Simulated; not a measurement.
# SHCO, a composed functional: a self-consistent calculation at fixed positions

Program: an electronic-structure code (development build), plane waves with its own PAW datasets. The system is an isolated atom, molecule or cluster in a periodic box.

## Input

Lengths are in Å, energies in eV and positions fractional. Keys for the starting density, mixing and convergence are left out.

```yaml
crystal:
  lattice:
    - [14.261432, 0.0, 0.0]
    - [0.0, 13.164451, 0.0]
    - [0.0, 0.0, 14.903027]
  atoms:
    - { symbol: S, position: [0.536346698, 0.532330833, 0.5349162] }
    - { symbol: H, position: [0.587225321, 0.552829188, 0.604995813] }
    - { symbol: C, position: [0.458231417, 0.476611102, 0.456911735] }
    - { symbol: O, position: [0.412774679, 0.447170812, 0.395004187] }
kpoints:
  mp_grid: { grid: [1, 1, 1], shift: [0.0, 0.0, 0.0] }
magnetization:
  spin_polarized: false
scf:
  occupations: { method: gaussian, width: 0.0279 }
  lower_state_search: "off"
hamiltonian:
  pseudopotentials: { kind: paw }
  xc: { exchange: r2scan, correlation: pbesol }
total_charge: 1
basis:
  ecutwfc: 500
```

## Result

- Free energy: -1734.2135 eV per cell, -433.5534 eV per atom (its zero depends on the PAW datasets)
- Energy extrapolated to zero smearing: -1734.2135 eV per cell
- Valence electrons: 16
- k-points at the start of the run: 1
- Spin: not polarised

Electrons near each atom are the smooth valence density's integral over a sphere (radii in Å: S 1.32, H 0.66, C 1.06, O 0.95). The spheres may overlap, only waves up to 11 Å⁻¹ are summed, and the values aren't ionic charges.

| Atom | Electrons |
|---|---|
| S 1 | 5.56 |
| H 2 | 0.66 |
| C 3 | 4.52 |
| O 4 | 5.83 |

Long-wave Fourier components of the smooth valence density, as its integral over the cell times exp(-iG·r), in electrons:

| h k l | d, Å | Re | Im |
|---|---|---|---|
| 0 0 1 | 14.903 | -14.0 | -2.94 |
| 1 0 0 | 14.261 | -14.4 | -2.36 |
| 0 1 0 | 13.165 | -15.0 | -1.07 |
| 1 0 1 | 10.304 | 10.2 | 4.20 |
| 1 0 -1 | 10.304 | 15.2 | -0.68 |
| 0 1 1 | 9.866 | 11.6 | 3.47 |
| 0 1 -1 | 9.866 | 14.8 | -2.03 |
| 1 1 0 | 9.673 | 12.1 | 3.03 |
| 1 -1 0 | 9.673 | 15.0 | 1.37 |
| 1 1 1 | 8.114 | -6.97 | -3.94 |
| 1 1 -1 | 8.114 | -14.5 | -0.43 |
| 1 -1 1 | 8.114 | -12.2 | -3.92 |
| 1 -1 -1 | 8.114 | -14.0 | 1.70 |
| 0 0 2 | 7.452 | 9.01 | 4.41 |

This state isn't known to be the ground state.
